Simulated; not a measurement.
# Ta2S4Sn2, PBE: a self-consistent calculation at fixed positions

Program: an electronic-structure code (development build), plane waves with its own PAW datasets. The cell is strained, with displaced atoms. It was generated, and needn't be a real material.

## Input

Lengths are in Å, energies in eV and positions fractional. Keys for the starting density, mixing and convergence are left out.

```yaml
crystal:
  lattice:
    - [1.611464, 2.870069, 0.046668]
    - [-1.658468, 2.897207, 0.13857]
    - [-0.484697, 0.56405, 17.180611]
  atoms:
    - { symbol: Ta, position: [0.32997, 0.325007, 0.246027] }
    - { symbol: Ta, position: [0.652951, 0.69204, 0.748127] }
    - { symbol: S, position: [0.999292, 0.010896, 0.160782] }
    - { symbol: S, position: [0.993458, 0.998868, 0.660963] }
    - { symbol: S, position: [0.960354, 0.034772, 0.339407] }
    - { symbol: S, position: [0.979883, 0.02274, 0.837889] }
    - { symbol: Sn, position: [0.959532, 0.00271, 0.006078] }
    - { symbol: Sn, position: [0.01747, 0.013701, 0.496427] }
kpoints:
  mp_grid: { grid: [6, 6, 1], shift: [0.5, 0.5, 0.5] }
magnetization:
  spin_polarized: false
scf:
  occupations: { method: fermi_dirac }
  lower_state_search: "off"
hamiltonian:
  pseudopotentials: { kind: paw }
  xc: pbe
basis:
  ecutwfc: 420
```

## Result

- Free energy: -35527.2838 eV per cell, -4440.9105 eV per atom (its zero depends on the PAW datasets)
- Energy extrapolated to zero smearing: -35527.2374 eV per cell
- Valence electrons: 78
- k-points at the start of the run: 18
- Spin: not polarised

Electrons near each atom are the smooth valence density's integral over a sphere (radii in Å: Ta 1.40, S 1.32, Sn 1.40). The spheres may overlap, only waves up to 11 Å⁻¹ are summed, and the values aren't ionic charges.

| Atom | Electrons |
|---|---|
| Ta 1 | 11.52 |
| Ta 2 | 11.53 |
| S 3 | 5.68 |
| S 4 | 5.64 |
| S 5 | 5.56 |
| S 6 | 5.57 |
| Sn 7 | 12.12 |
| Sn 8 | 12.12 |

Long-wave Fourier components of the smooth valence density, as the integral over the cell of the density times exp(-iG·r), in electrons:

| h k l | d, Å | Re | Im |
|---|---|---|---|
| 0 0 1 | 17.134 | 0.12 | -0.79 |
| 0 0 2 | 8.567 | -7.41 | -1.29 |
| 0 0 3 | 5.711 | -0.47 | -2.28 |
| 0 0 4 | 4.283 | 28.7 | 0.61 |
| 0 0 5 | 3.427 | 0.52 | -2.63 |
| 1 1 0 | 2.879 | 18.0 | 0.31 |
| 1 1 1 | 2.869 | 10.1 | 2.89 |
| 0 1 0 | 2.857 | 19.9 | -1.54 |
| 0 1 1 | 2.856 | -11.7 | 0.52 |
| 0 0 6 | 2.856 | 12.7 | -2.02 |
| 1 0 0 | 2.824 | 17.9 | 1.73 |
| 1 1 -1 | 2.810 | -10.0 | 3.70 |
| 1 0 -1 | 2.794 | 9.74 | 3.27 |
| 1 1 2 | 2.783 | 17.7 | 0.32 |

This state isn't known to be the ground state.
